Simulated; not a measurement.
# Ti10Rh2Sb4, PBE: a self-consistent calculation at fixed positions

Program: an electronic-structure code (development build), plane waves with its own PAW datasets. The cell is a slab in vacuum. It was generated, and needn't be a real material.

## Input

Lengths are in Å, energies in eV and positions fractional. Keys for the starting density, mixing and convergence are left out.

```yaml
crystal:
  lattice:
    - [8.08512, 0.0, 0.0]
    - [-1.746311, 5.081091, 0.0]
    - [0.0, 0.0, 15.038179]
  atoms:
    - { symbol: Ti, position: [0.28804, 0.327252, 0.124397] }
    - { symbol: Ti, position: [0.858019, 0.124651, 0.057109] }
    - { symbol: Ti, position: [0.725504, 0.046759, 0.266232] }
    - { symbol: Ti, position: [0.143419, 0.253675, 0.332474] }
    - { symbol: Ti, position: [0.86621, 0.619274, 0.331973] }
    - { symbol: Ti, position: [0.72538, 0.555322, 0.121761] }
    - { symbol: Ti, position: [0.141295, 0.772388, 0.053931] }
    - { symbol: Ti, position: [0.287142, 0.822031, 0.264917] }
    - { symbol: Ti, position: [0.512701, 0.179942, 0.446182] }
    - { symbol: Ti, position: [0.513367, 0.681655, 0.445333] }
    - { symbol: Rh, position: [0.001876, 0.43014, 0.193506] }
    - { symbol: Rh, position: [0.998657, 0.933789, 0.197374] }
    - { symbol: Sb, position: [0.838976, 0.099926, 0.446321] }
    - { symbol: Sb, position: [0.504631, 0.428337, 0.280853] }
    - { symbol: Sb, position: [0.182138, 0.769047, 0.442842] }
    - { symbol: Sb, position: [0.503136, 0.940686, 0.107196] }
kpoints:
  mp_grid: { grid: [3, 4, 1], shift: [0.0, 0.0, 0.0] }
magnetization:
  spin_polarized: false
scf:
  occupations: { method: fermi_dirac }
  lower_state_search: "off"
hamiltonian:
  pseudopotentials: { kind: paw }
  xc: pbe
basis:
  ecutwfc: 420
```

## Result

- Free energy: -63740.2719 eV per cell, -3983.7670 eV per atom (its zero depends on the PAW datasets)
- Energy extrapolated to zero smearing: -63739.7879 eV per cell
- Valence electrons: 214
- k-points at the start of the run: 7
- Spin: not polarised

Electrons near each atom are the smooth valence density's integral over a sphere (radii in Å: Ti 1.40, Rh 1.40, Sb 1.40). The spheres may overlap, only waves up to 11 Å⁻¹ are summed, and the values aren't ionic charges.

| Atom | Electrons |
|---|---|
| Ti 1 | 10.64 |
| Ti 2 | 10.65 |
| Ti 3 | 10.75 |
| Ti 4 | 10.73 |
| Ti 5 | 10.74 |
| Ti 6 | 10.65 |
| Ti 7 | 10.59 |
| Ti 8 | 10.73 |
| Ti 9 | 10.80 |
| Ti 10 | 10.79 |
| Rh 11 | 16.40 |
| Rh 12 | 16.42 |
| Sb 13 | 13.18 |
| Sb 14 | 13.28 |
| Sb 15 | 13.18 |
| Sb 16 | 13.21 |

Long-wave Fourier components of the smooth valence density, as its integral over the cell times exp(-iG·r), in electrons:

| h k l | d, Å | Re | Im |
|---|---|---|---|
| 0 0 1 | 15.038 | -4.87 | -141 |
| 1 0 0 | 7.646 | 14.9 | 1.50 |
| 0 0 2 | 7.519 | -11.6 | -9.69 |
| 1 0 1 | 6.816 | 14.4 | -15.0 |
| 1 0 -1 | 6.816 | 13.4 | 14.0 |
| 1 0 2 | 5.361 | -13.1 | -9.48 |
| 1 0 -2 | 5.361 | -14.0 | 11.3 |
| 0 1 0 | 5.081 | 12.7 | 4.12 |
| 1 -1 0 | 5.057 | -10.9 | 4.96 |
| 0 0 3 | 5.013 | -23.8 | -36.0 |
| 0 1 1 | 4.814 | -0.41 | -1.32 |
| 0 1 -1 | 4.814 | 0.44 | 0.43 |
| 1 -1 1 | 4.793 | 0.19 | -1.93 |
| 1 -1 -1 | 4.793 | -0.02 | -1.40 |

This state isn't known to be the ground state.
